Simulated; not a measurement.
# Ti2C2O6, a composed functional +U: a self-consistent calculation at fixed positions

Program: an electronic-structure code (development build), plane waves with its own PAW datasets. The cell is a known structure type with other elements put in, at an estimated volume. It was generated, and needn't be a real material.

## Input

Lengths are in Å, energies in eV and positions fractional. Keys for the starting density, mixing and convergence are left out.

```yaml
crystal:
  lattice:
    - [2.27779435, 3.94525008, 0.0]
    - [-2.27779435, 3.94525008, 0.0]
    - [0.0, -2.63016738, 4.92130255]
  atoms:
    - { symbol: Ti, position: [0.0, 0.0, 0.0] }
    - { symbol: Ti, position: [0.5, 0.5, 0.5] }
    - { symbol: C, position: [0.25, 0.25, 0.75] }
    - { symbol: C, position: [0.75, 0.75, 0.25] }
    - { symbol: O, position: [0.528, 0.972, 0.75] }
    - { symbol: O, position: [0.25, 0.528, 0.75] }
    - { symbol: O, position: [0.972, 0.25, 0.75] }
    - { symbol: O, position: [0.472, 0.028, 0.25] }
    - { symbol: O, position: [0.75, 0.472, 0.25] }
    - { symbol: O, position: [0.028, 0.75, 0.25] }
kpoints:
  mp_grid: { grid: [5, 5, 4], shift: [0.5, 0.5, 0.0] }
magnetization:
  spin_polarized: false
scf:
  occupations: { method: cold, width: 0.1104 }
  lower_state_search: "off"
hamiltonian:
  pseudopotentials: { kind: paw }
  xc: { exchange: r2scan, correlation: pbe }
  hubbard: { projectors: atomic, sites: [{ species: Ti, l: d, u_eff: 4.21 }] }
basis:
  ecutwfc: 500
```

## Result

- Free energy: -8915.3701 eV per cell, -891.5370 eV per atom (its zero depends on the PAW datasets)
- Energy extrapolated to zero smearing: -8915.3695 eV per cell
- Valence electrons: 68
- k-points at the start of the run: 33
- Spin: not polarised

Electrons near each atom are the smooth valence density's integral over a sphere (radii in Å: Ti 1.40, C 1.06, O 0.95). The spheres may overlap, only waves up to 11 Å⁻¹ are summed, and the values aren't ionic charges.

| Atom | Electrons |
|---|---|
| Ti 1 | 11.40 |
| Ti 2 | 11.40 |
| C 3 | 6.24 |
| C 4 | 6.24 |
| O 5 | 6.14 |
| O 6 | 6.14 |
| O 7 | 6.14 |
| O 8 | 6.14 |
| O 9 | 6.14 |
| O 10 | 6.14 |

Eigenvalues of the Hubbard occupation matrices (for one spin):

- Ti 1 3d: 0.12 0.31 0.31 0.50 0.50
- Ti 2 3d: 0.12 0.31 0.31 0.50 0.50

Long-wave Fourier components of the smooth valence density, as its integral over the cell times exp(-iG·r), in electrons:

| h k l | d, Å | Re | Im |
|---|---|---|---|
| 1 1 0 | 3.479 | 5.24 | 0.00 |
| 0 1 -1 | 3.479 | 5.24 | 0.00 |
| 1 0 -1 | 3.479 | 5.24 | 0.00 |
| 1 1 -2 | 2.695 | 22.4 | 0.00 |
| 0 1 1 | 2.695 | 22.4 | 0.00 |
| 1 0 1 | 2.695 | 22.4 | 0.00 |
| 0 0 2 | 2.461 | -13.9 | 0.00 |
| 1 2 -1 | 2.278 | 4.72 | 0.00 |
| 2 1 -1 | 2.278 | 4.72 | 0.00 |
| 1 -1 0 | 2.278 | 4.72 | 0.00 |
| 1 2 0 | 2.067 | -14.9 | 0.00 |
| 1 2 -2 | 2.067 | 14.9 | 0.00 |
| 1 -1 1 | 2.067 | -14.9 | 0.00 |
| 1 -1 -1 | 2.067 | 14.9 | 0.00 |

A later search on this cell and these settings reached a state 204 meV per atom lower, so the state above isn't the ground state.
